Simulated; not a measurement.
# La4CuLiO8, PBE: a self-consistent calculation at fixed positions

Program: an electronic-structure code (development build), plane waves with its own PAW datasets. The cell is strained, with displaced atoms. It was generated, and needn't be a real material.

## Input

Lengths are in Å, energies in eV and positions fractional. Keys for the starting density, mixing and convergence are left out.

```yaml
crystal:
  lattice:
    - [-5.162194, -0.026508, 0.011036]
    - [-0.026504, -5.213029, -0.05151]
    - [-0.000569, 2.671031, 6.963397]
  atoms:
    - { symbol: La, position: [0.0075, 0.373737, 0.726576] }
    - { symbol: La, position: [0.024543, 0.638998, 0.278501] }
    - { symbol: La, position: [0.490318, 0.854917, 0.724183] }
    - { symbol: La, position: [0.504419, 0.135512, 0.266298] }
    - { symbol: Cu, position: [0.003047, 0.991295, 0.991963] }
    - { symbol: Li, position: [0.506505, 0.494829, 0.003378] }
    - { symbol: O, position: [0.76275, 0.767905, 0.998016] }
    - { symbol: O, position: [0.24328, 0.239964, 0.999417] }
    - { symbol: O, position: [0.753669, 0.236887, 0.998937] }
    - { symbol: O, position: [0.253493, 0.785142, 0.007164] }
    - { symbol: O, position: [0.001225, 0.175531, 0.36383] }
    - { symbol: O, position: [0.983047, 0.812484, 0.64059] }
    - { symbol: O, position: [0.487962, 0.672051, 0.352928] }
    - { symbol: O, position: [0.504086, 0.320678, 0.63124] }
kpoints:
  mp_grid: { grid: [4, 4, 3], shift: [0.0, 0.0, 0.0] }
magnetization:
  spin_polarized: false
scf:
  occupations: { method: fermi_dirac }
  lower_state_search: "off"
hamiltonian:
  pseudopotentials: { kind: paw }
  xc: pbe
basis:
  ecutwfc: 420
```

## Result

- Free energy: -36387.5004 eV per cell, -2599.1072 eV per atom (its zero depends on the PAW datasets)
- Energy extrapolated to zero smearing: -36387.5001 eV per cell
- Valence electrons: 114
- k-points at the start of the run: 26
- Spin: not polarised

Electrons near each atom are the smooth valence density's integral over a sphere (radii in Å: La 1.40, Cu 1.40, Li 1.40, O 0.95). The spheres may overlap, only waves up to 11 Å⁻¹ are summed, and the values aren't ionic charges.

| Atom | Electrons |
|---|---|
| La 1 | 8.17 |
| La 2 | 8.18 |
| La 3 | 8.17 |
| La 4 | 8.20 |
| Cu 5 | 20.89 |
| Li 6 | 4.06 |
| O 7 | 5.76 |
| O 8 | 5.73 |
| O 9 | 5.71 |
| O 10 | 5.79 |
| O 11 | 5.61 |
| O 12 | 5.61 |
| O 13 | 5.61 |
| O 14 | 5.60 |

Long-wave Fourier components of the smooth valence density, as the integral over the cell of the density times exp(-iG·r), in electrons:

| h k l | d, Å | Re | Im |
|---|---|---|---|
| 0 0 1 | 6.937 | 23.4 | 0.40 |
| 1 0 0 | 5.162 | 15.1 | -1.69 |
| 0 1 -1 | 4.910 | 18.0 | 0.43 |
| 0 1 0 | 4.849 | 16.1 | 1.36 |
| 1 0 1 | 4.150 | 12.8 | 1.28 |
| 1 0 -1 | 4.133 | 15.4 | -1.57 |
| 1 1 -1 | 3.572 | 11.4 | 0.81 |
| 1 1 0 | 3.554 | 13.2 | 1.26 |
| 1 -1 1 | 3.543 | 12.9 | -0.12 |
| 1 -1 0 | 3.515 | 12.0 | -1.10 |
| 0 1 -2 | 3.493 | 15.6 | -2.14 |
| 0 0 2 | 3.468 | 14.3 | 0.85 |
| 0 1 1 | 3.427 | 15.5 | 0.88 |
| 1 1 -2 | 2.898 | 11.3 | -2.17 |

This state isn't known to be the ground state.
